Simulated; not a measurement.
# CaCl6Pd, a composed functional: a self-consistent calculation at fixed positions

Program: an electronic-structure code (development build), plane waves with its own PAW datasets. The cell is a known structure type with other elements put in, at an estimated volume. It was generated, and needn't be a real material.

## Input

Lengths are in Å, energies in eV and positions fractional. Keys for the starting density, mixing and convergence are left out.

```yaml
crystal:
  lattice:
    - [3.249009, 5.627447, 0.0]
    - [-3.249009, 5.627447, 0.0]
    - [-3.249009, 1.875811, 6.089019]
  atoms:
    - { symbol: Ca, position: [0.5, 0.0, 0.5] }
    - { symbol: Cl, position: [0.249, 0.846, 0.79] }
    - { symbol: Cl, position: [0.905, 0.459, 0.79] }
    - { symbol: Cl, position: [0.636, 0.115, 0.79] }
    - { symbol: Cl, position: [0.751, 0.154, 0.21] }
    - { symbol: Cl, position: [0.095, 0.541, 0.21] }
    - { symbol: Cl, position: [0.364, 0.885, 0.21] }
    - { symbol: Pd, position: [0.0, 0.0, 0.0] }
kpoints:
  mp_grid: { grid: [2, 2, 2], shift: [0, 0, 0] }
magnetization:
  spin_polarized: false
scf:
  occupations: { method: gaussian, width: 0.0225 }
hamiltonian:
  pseudopotentials: { kind: paw }
  xc: { preset: r2scan0, exx: 0.108 }
basis:
  ecutwfc: 500
```

## Result

The hybrid ran on the mesh above. Its free energy and density were then corrected to a 4×4×3 mesh, by adding the change that an r2SCAN run showed between the two meshes.

- Free energy: -15317.2822 eV per cell, -1914.6603 eV per atom (its zero depends on the PAW datasets)
- Valence electrons: 70
- k-points at the start of the run: 4
- Spin: not polarised

Electrons near each atom are the smooth valence density's integral over a sphere (radii in Å: Ca 1.40, Cl 1.28, Pd 1.40). The spheres may overlap, only waves up to 11 Å⁻¹ are summed, and the values aren't ionic charges.

| Atom | Electrons |
|---|---|
| Ca 1 | 8.31 |
| Cl 2 | 6.19 |
| Cl 3 | 6.19 |
| Cl 4 | 6.19 |
| Cl 5 | 6.19 |
| Cl 6 | 6.19 |
| Cl 7 | 6.19 |
| Pd 8 | 17.25 |

Long-wave Fourier components of the smooth valence density, as its integral over the cell times exp(-iG·r), in electrons:

| h k l | d, Å | Re | Im |
|---|---|---|---|
| 0 0 1 | 6.089 | 16.6 | 0.00 |
| 1 0 0 | 5.378 | 9.50 | 0.00 |
| 0 1 1 | 5.378 | 9.50 | 0.00 |
| 1 1 0 | 5.378 | 9.50 | 0.00 |
| 1 0 -1 | 4.791 | 25.6 | 0.00 |
| 0 1 0 | 4.791 | 25.6 | 0.00 |
| 1 1 1 | 4.791 | 25.6 | 0.00 |
| 0 1 2 | 3.546 | 16.6 | 0.00 |
| 1 0 1 | 3.546 | 16.6 | 0.00 |
| 1 1 -1 | 3.546 | 16.6 | 0.00 |
| 2 1 0 | 3.249 | 6.98 | 0.00 |
| 1 2 1 | 3.249 | 6.98 | 0.00 |
| 1 -1 -1 | 3.249 | 6.98 | 0.00 |
| 0 1 -1 | 3.064 | 5.84 | 0.00 |

This state isn't known to be the ground state.
